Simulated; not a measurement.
# Al8P7, r2SCAN: a self-consistent calculation at fixed positions

Program: an electronic-structure code (development build), plane waves with its own PAW datasets. The cell is a crystal's, with a point defect. It was generated, and needn't be a real material.

## Input

Lengths are in Å, energies in eV and positions fractional. Keys for the starting density, mixing and convergence are left out.

```yaml
crystal:
  lattice:
    - [0.0, 5.45069273, 5.45069273]
    - [5.45069273, 0.0, 5.45069273]
    - [5.45069273, 5.45069273, 0.0]
  atoms:
    - { symbol: Al, position: [0.0, 0.0, 0.0] }
    - { symbol: Al, position: [0.0, 0.0, 0.5] }
    - { symbol: Al, position: [0.0, 0.5, 0.0] }
    - { symbol: Al, position: [0.002600976, 0.499133008, 0.499133008], spin: 0.25 }
    - { symbol: Al, position: [0.5, 0.0, 0.0] }
    - { symbol: Al, position: [0.499133008, 0.002600976, 0.499133008], spin: 0.25 }
    - { symbol: Al, position: [0.499133008, 0.499133008, 0.002600976], spin: 0.25 }
    - { symbol: Al, position: [0.499133008, 0.499133008, 0.499133008], spin: 0.25 }
    - { symbol: P, position: [0.125, 0.125, 0.125] }
    - { symbol: P, position: [0.125, 0.125, 0.625] }
    - { symbol: P, position: [0.125, 0.625, 0.125] }
    - { symbol: P, position: [0.125, 0.625, 0.625] }
    - { symbol: P, position: [0.625, 0.125, 0.125] }
    - { symbol: P, position: [0.625, 0.125, 0.625] }
    - { symbol: P, position: [0.625, 0.625, 0.125] }
kpoints:
  mp_grid: { grid: [3, 3, 3], shift: [0.0, 0.0, 0.0] }
magnetization:
  spin_polarized: true
scf:
  occupations: { method: gaussian, width: 0.0275 }
hamiltonian:
  pseudopotentials: { kind: paw }
  xc: r2scan
basis:
  ecutwfc: 500
```

## Result

- Free energy: -9644.8656 eV per cell, -642.9910 eV per atom (its zero depends on the PAW datasets)
- Energy extrapolated to zero smearing: -9644.8642 eV per cell
- Valence electrons: 59
- k-points at the start of the run: 4
- Spin: collinear, with every site's spin moment under 0.01 μB

Electrons near each atom are the smooth valence density's integral over a sphere (radii in Å: Al 1.40, P 1.39). The spheres may overlap, only waves up to 11 Å⁻¹ are summed, and the values aren't ionic charges.

| Atom | Electrons |
|---|---|
| Al 1 | 2.32 |
| Al 2 | 2.32 |
| Al 3 | 2.32 |
| Al 4 | 2.12 |
| Al 5 | 2.32 |
| Al 6 | 2.12 |
| Al 7 | 2.12 |
| Al 8 | 2.12 |
| P 9 | 4.81 |
| P 10 | 4.80 |
| P 11 | 4.80 |
| P 12 | 4.80 |
| P 13 | 4.80 |
| P 14 | 4.80 |
| P 15 | 4.80 |

Long-wave Fourier components of the smooth valence density, as its integral over the cell times exp(-iG·r), in electrons:

| h k l | d, Å | Re | Im |
|---|---|---|---|
| 0 0 1 | 6.294 | 2.81 | -2.89 |
| 0 1 0 | 6.294 | 2.81 | -2.89 |
| 1 0 0 | 6.294 | 2.81 | -2.89 |
| 1 1 1 | 6.294 | -2.81 | -2.89 |
| 0 1 1 | 5.451 | 0.00 | 3.78 |
| 1 0 1 | 5.451 | 0.00 | 3.78 |
| 1 1 0 | 5.451 | 0.00 | 3.78 |
| 1 2 1 | 3.854 | 2.72 | 0.00 |
| 2 1 1 | 3.854 | 2.72 | 0.00 |
| 0 1 -1 | 3.854 | -2.72 | 0.00 |
| 1 0 -1 | 3.854 | -2.72 | 0.00 |
| 1 1 2 | 3.854 | 2.72 | 0.00 |
| 1 -1 0 | 3.854 | -2.72 | 0.00 |
| 0 1 2 | 3.287 | -1.49 | -1.58 |

This state isn't known to be the ground state.
